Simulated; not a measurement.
# O8As2Dy2, PBE: a self-consistent calculation at fixed positions

Program: an electronic-structure code (development build), plane waves with its own PAW datasets. The cell matches entry 1530308 of the Crystallography Open Database, at 1.014 times its volume per atom.

## Input

Lengths are in Å, energies in eV and positions fractional. Keys for the starting density, mixing and convergence are left out.

```yaml
crystal:
  lattice:
    - [-3.5476, 3.5476, 3.16637]
    - [3.5476, -3.5476, 3.16637]
    - [3.5476, 3.5476, -3.16637]
  atoms:
    - { symbol: O, position: [0.508, 0.327, 0.181] }
    - { symbol: O, position: [0.077, 0.396, 0.319] }
    - { symbol: O, position: [0.146, 0.327, 0.819] }
    - { symbol: O, position: [0.077, 0.758, 0.681] }
    - { symbol: O, position: [0.242, 0.923, 0.319] }
    - { symbol: O, position: [0.673, 0.492, 0.819] }
    - { symbol: O, position: [0.604, 0.923, 0.681] }
    - { symbol: O, position: [0.673, 0.854, 0.181] }
    - { symbol: As, position: [0.5, 0.5, 0.0] }
    - { symbol: As, position: [0.25, 0.75, 0.5] }
    - { symbol: Dy, position: [0.0, 0.0, 0.0] }
    - { symbol: Dy, position: [0.75, 0.25, 0.5] }
kpoints:
  mp_grid: { grid: [4, 4, 4], shift: [0.5, 0.5, 0.5] }
magnetization:
  spin_polarized: false
scf:
  occupations: { method: fermi_dirac }
  lower_state_search: "off"
hamiltonian:
  pseudopotentials: { kind: paw }
  xc: pbe
basis:
  ecutwfc: 420
```

## Result

- Free energy: -35461.2611 eV per cell, -2955.1051 eV per atom (its zero depends on the PAW datasets)
- Energy extrapolated to zero smearing: -35460.4292 eV per cell
- Valence electrons: 118
- k-points at the start of the run: 11
- Spin: not polarised

Electrons near each atom are the smooth valence density's integral over a sphere (radii in Å: O 0.95, As 1.40, Dy 1.40). The spheres may overlap, only waves up to 11 Å⁻¹ are summed, and the values aren't ionic charges.

| Atom | Electrons |
|---|---|
| O 1 | 5.80 |
| O 2 | 5.80 |
| O 3 | 5.80 |
| O 4 | 5.80 |
| O 5 | 5.80 |
| O 6 | 5.80 |
| O 7 | 5.80 |
| O 8 | 5.80 |
| As 9 | 16.85 |
| As 10 | 16.85 |
| Dy 11 | 17.83 |
| Dy 12 | 17.83 |

Long-wave Fourier components of the smooth valence density, as its integral over the cell times exp(-iG·r), in electrons:

| h k l | d, Å | Re | Im |
|---|---|---|---|
| 0 1 -1 | 4.725 | 2.22 | 2.22 |
| 1 0 0 | 4.725 | 2.22 | 2.22 |
| 0 1 0 | 4.725 | 2.22 | -2.22 |
| 1 0 -1 | 4.725 | 2.22 | -2.22 |
| 1 -1 1 | 3.548 | 56.2 | 0.00 |
| 1 -1 -1 | 3.548 | 56.2 | 0.00 |
| 0 1 1 | 2.837 | -4.62 | -4.62 |
| 0 1 -2 | 2.837 | -4.62 | 4.62 |
| 1 0 1 | 2.837 | -4.62 | 4.62 |
| 1 0 -2 | 2.837 | -4.62 | -4.62 |
| 1 -2 0 | 2.837 | -4.62 | 4.62 |
| 1 -2 1 | 2.837 | -4.62 | -4.62 |
| 2 -1 0 | 2.837 | -4.62 | 4.62 |
| 2 -1 -1 | 2.837 | -4.62 | -4.62 |

This state isn't known to be the ground state.
